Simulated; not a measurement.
# Ba3In2Br2O5, a composed functional: a self-consistent calculation at fixed positions

Program: an electronic-structure code (development build), plane waves with its own PAW datasets. The cell is strained, with displaced atoms. It was generated, and needn't be a real material.

## Input

Lengths are in Å, energies in eV and positions fractional. Keys for the starting density, mixing and convergence are left out.

```yaml
crystal:
  lattice:
    - [-0.173031, 4.296503, -0.031907]
    - [4.241589, -0.173031, -0.002224]
    - [2.041035, 2.158686, -13.333334]
  atoms:
    - { symbol: Ba, position: [0.48007, 0.489147, 0.999248] }
    - { symbol: Ba, position: [0.369725, 0.326639, 0.305152] }
    - { symbol: Ba, position: [0.664495, 0.658874, 0.680299] }
    - { symbol: In, position: [0.09318, 0.068041, 0.845636] }
    - { symbol: In, position: [0.920374, 0.895935, 0.169604] }
    - { symbol: Br, position: [0.242746, 0.189441, 0.597982] }
    - { symbol: Br, position: [0.838456, 0.781857, 0.400356] }
    - { symbol: O, position: [0.582955, 0.056538, 0.817543] }
    - { symbol: O, position: [0.076611, 0.570444, 0.827061] }
    - { symbol: O, position: [0.433712, 0.917345, 0.157517] }
    - { symbol: O, position: [0.868596, 0.388066, 0.17939] }
    - { symbol: O, position: [0.025926, 0.973883, 0.997794] }
kpoints:
  mp_grid: { grid: [4, 4, 2], shift: [0.5, 0.0, 0.0] }
magnetization:
  spin_polarized: false
scf:
  occupations: { method: cold, width: 0.0915 }
  lower_state_search: "off"
hamiltonian:
  pseudopotentials: { kind: paw }
  xc: { exchange: r2scan, correlation: pbe }
basis:
  ecutwfc: 500
```

## Result

- Free energy: -37557.7577 eV per cell, -3129.8131 eV per atom (its zero depends on the PAW datasets)
- Energy extrapolated to zero smearing: -37557.7577 eV per cell
- Valence electrons: 100
- k-points at the start of the run: 16
- Spin: not polarised

Electrons near each atom are the smooth valence density's integral over a sphere (radii in Å: Ba 1.40, In 1.40, Br 1.40, O 0.95). The spheres may overlap, only waves up to 11 Å⁻¹ are summed, and the values aren't ionic charges.

| Atom | Electrons |
|---|---|
| Ba 1 | 7.31 |
| Ba 2 | 7.41 |
| Ba 3 | 7.38 |
| In 4 | 11.67 |
| In 5 | 11.53 |
| Br 6 | 6.21 |
| Br 7 | 6.19 |
| O 8 | 5.68 |
| O 9 | 5.68 |
| O 10 | 5.67 |
| O 11 | 5.71 |
| O 12 | 5.70 |

Long-wave Fourier components of the smooth valence density, as its integral over the cell times exp(-iG·r), in electrons:

| h k l | d, Å | Re | Im |
|---|---|---|---|
| 0 0 1 | 13.315 | 21.5 | -0.46 |
| 0 0 2 | 6.658 | -16.7 | -0.42 |
| 0 0 3 | 4.438 | -15.8 | 2.71 |
| 1 0 1 | 4.241 | 14.4 | -2.17 |
| 1 0 0 | 4.221 | 10.8 | -0.28 |
| 0 1 1 | 4.180 | 12.2 | 1.74 |
| 0 1 0 | 4.178 | 13.6 | 1.90 |
| 1 0 2 | 3.882 | 6.08 | 0.04 |
| 1 0 -1 | 3.837 | 1.26 | -1.57 |
| 0 1 2 | 3.822 | 3.79 | 0.99 |
| 0 1 -1 | 3.817 | 5.54 | 0.16 |
| 1 0 3 | 3.363 | -7.16 | 0.28 |
| 0 0 4 | 3.329 | -12.6 | 0.93 |
| 0 1 3 | 3.316 | -6.17 | -0.57 |

This state isn't known to be the ground state.
